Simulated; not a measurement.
# Hg2As2Mn2, RPBE with spin-orbit coupling: a self-consistent calculation at fixed positions

Program: an electronic-structure code (development build), plane waves with its own PAW datasets. The cell is a known structure type with other elements put in, then strained and with its atoms displaced. It was generated, and needn't be a real material.

## Input

Lengths are in Å, energies in eV and positions fractional. Keys for the starting density, mixing and convergence are left out.

```yaml
crystal:
  lattice:
    - [4.070516, -0.013188, 0.004453]
    - [-0.013188, 4.09059, 0.010339]
    - [0.007131, 0.016559, 6.472623]
  atoms:
    - { symbol: Hg, position: [0.990329, 0.992385, 0.082359] }
    - { symbol: Hg, position: [0.4723, 0.546267, 0.01273] }
    - { symbol: As, position: [0.018578, 0.522888, 0.710888] }
    - { symbol: As, position: [0.517645, 0.956452, 0.282481] }
    - { symbol: Mn, position: [0.062403, 0.557095, 0.320652] }
    - { symbol: Mn, position: [0.526225, 0.994317, 0.740756] }
kpoints:
  mp_grid: { grid: [5, 5, 3], shift: [0.5, 0.5, 0.0] }
magnetization:
  noncollinear: true
  spin_orbit: true
scf:
  occupations: { method: fermi_dirac, width: 0.0567 }
hamiltonian:
  pseudopotentials: { kind: paw_fr }
  xc: rpbe
basis:
  ecutwfc: 420
```

## Result

- Free energy: -45260.1857 eV per cell, -7543.3643 eV per atom (its zero depends on the PAW datasets)
- Energy extrapolated to zero smearing: -45260.1067 eV per cell
- Valence electrons: 100
- k-points at the start of the run: 38
- Spin: spinor wavefunctions, with every site's spin moment under 0.01 μB

Electrons near each atom are the smooth valence density's integral over a sphere (radii in Å: Hg 1.40, As 1.40, Mn 1.40). The spheres may overlap, only waves up to 11 Å⁻¹ are summed, and the values aren't ionic charges.

| Atom | Electrons |
|---|---|
| Hg 1 | 19.11 |
| Hg 2 | 19.00 |
| As 3 | 13.96 |
| As 4 | 14.46 |
| Mn 5 | 14.61 |
| Mn 6 | 14.15 |

Long-wave Fourier components of the smooth valence density, as its integral over the cell times exp(-iG·r), in electrons:

| h k l | d, Å | Re | Im |
|---|---|---|---|
| 0 0 1 | 6.473 | 20.5 | -9.05 |
| 0 1 0 | 4.090 | 1.01 | 14.8 |
| 1 0 0 | 4.070 | -0.53 | -4.45 |
| 0 1 1 | 3.466 | 8.42 | -3.98 |
| 0 1 -1 | 3.450 | -2.02 | 7.53 |
| 1 0 1 | 3.449 | -9.02 | -4.93 |
| 1 0 -1 | 3.442 | -2.72 | 5.25 |
| 0 0 2 | 3.236 | -16.8 | -7.05 |
| 1 -1 0 | 2.895 | -16.1 | 11.4 |
| 1 1 0 | 2.876 | -12.5 | 9.12 |
| 1 -1 -1 | 2.644 | 25.6 | 11.7 |
| 1 -1 1 | 2.640 | 30.4 | -3.26 |
| 1 1 1 | 2.633 | 29.4 | -12.6 |
| 1 1 -1 | 2.623 | 26.3 | 5.78 |

A later search on this cell and these settings reached a state 488 meV per atom lower, so the state above isn't the ground state.
